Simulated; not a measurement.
# N8, BLYP: a self-consistent calculation at fixed positions

Program: an electronic-structure code (development build), plane waves with its own PAW datasets. The cell is strained, with displaced atoms. It was generated, and needn't be a real material.

## Input

Lengths are in Å, energies in eV and positions fractional. Keys for the starting density, mixing and convergence are left out.

```yaml
crystal:
  lattice:
    - [5.65673756, 0.03002334, 0.03663684]
    - [0.03002334, 5.58415008, 0.03703836]
    - [0.03663684, 0.03703836, 5.51700125]
  atoms:
    - { symbol: "N", position: [0.05411601, 0.05449746, 0.0593499] }
    - { symbol: "N", position: [0.45718997, 0.94709663, 0.55009279] }
    - { symbol: "N", position: [0.57156099, 0.47588278, 0.95316301] }
    - { symbol: "N", position: [0.92639881, 0.53960007, 0.44020214] }
    - { symbol: "N", position: [0.93397687, 0.98130062, 0.9480252] }
    - { symbol: "N", position: [0.55316818, 0.03993472, 0.45027862] }
    - { symbol: "N", position: [0.44250179, 0.55314721, 0.03607368] }
    - { symbol: "N", position: [0.05847819, 0.45809572, 0.56242027] }
kpoints:
  mp_grid: { grid: [3, 3, 3], shift: [0.0, 0.0, 0.0] }
magnetization:
  spin_polarized: false
scf:
  occupations: { method: fermi_dirac }
  lower_state_search: "off"
hamiltonian:
  pseudopotentials: { kind: paw }
  xc: blyp
basis:
  ecutwfc: 420
```

## Result

- Free energy: -3078.0127 eV per cell, -384.7516 eV per atom (its zero depends on the PAW datasets)
- Energy extrapolated to zero smearing: -3078.0127 eV per cell
- Valence electrons: 40
- k-points at the start of the run: 14
- Spin: not polarised

Electrons near each atom are the smooth valence density's integral over a sphere (radii in Å: N 1.02). The spheres may overlap, only waves up to 11 Å⁻¹ are summed, and the values aren't ionic charges.

| Atom | Electrons |
|---|---|
| N 1 | 5.87 |
| N 2 | 6.25 |
| N 3 | 6.11 |
| N 4 | 5.51 |
| N 5 | 5.87 |
| N 6 | 6.25 |
| N 7 | 6.11 |
| N 8 | 5.51 |

Long-wave Fourier components of the smooth valence density, as its integral over the cell times exp(-iG·r), in electrons:

| h k l | d, Å | Re | Im |
|---|---|---|---|
| 1 0 0 | 5.656 | -0.31 | 1.31 |
| 0 1 0 | 5.583 | -0.07 | 0.10 |
| 0 0 1 | 5.516 | 0.27 | 0.17 |
| 1 1 0 | 3.995 | -0.08 | -1.99 |
| 1 0 1 | 3.975 | 0.51 | -0.31 |
| 1 -1 0 | 3.953 | -0.10 | 1.77 |
| 0 1 1 | 3.950 | -0.56 | -0.80 |
| 1 0 -1 | 3.924 | 0.32 | 0.31 |
| 0 1 -1 | 3.898 | -0.24 | 0.12 |
| 1 1 1 | 3.264 | 23.4 | -0.76 |
| 1 -1 -1 | 3.213 | 23.8 | 1.06 |
| 1 -1 1 | 3.213 | 22.1 | 0.88 |
| 1 1 -1 | 3.207 | 23.5 | -0.94 |
| 2 0 0 | 2.828 | 17.7 | 0.01 |

This state isn't known to be the ground state.
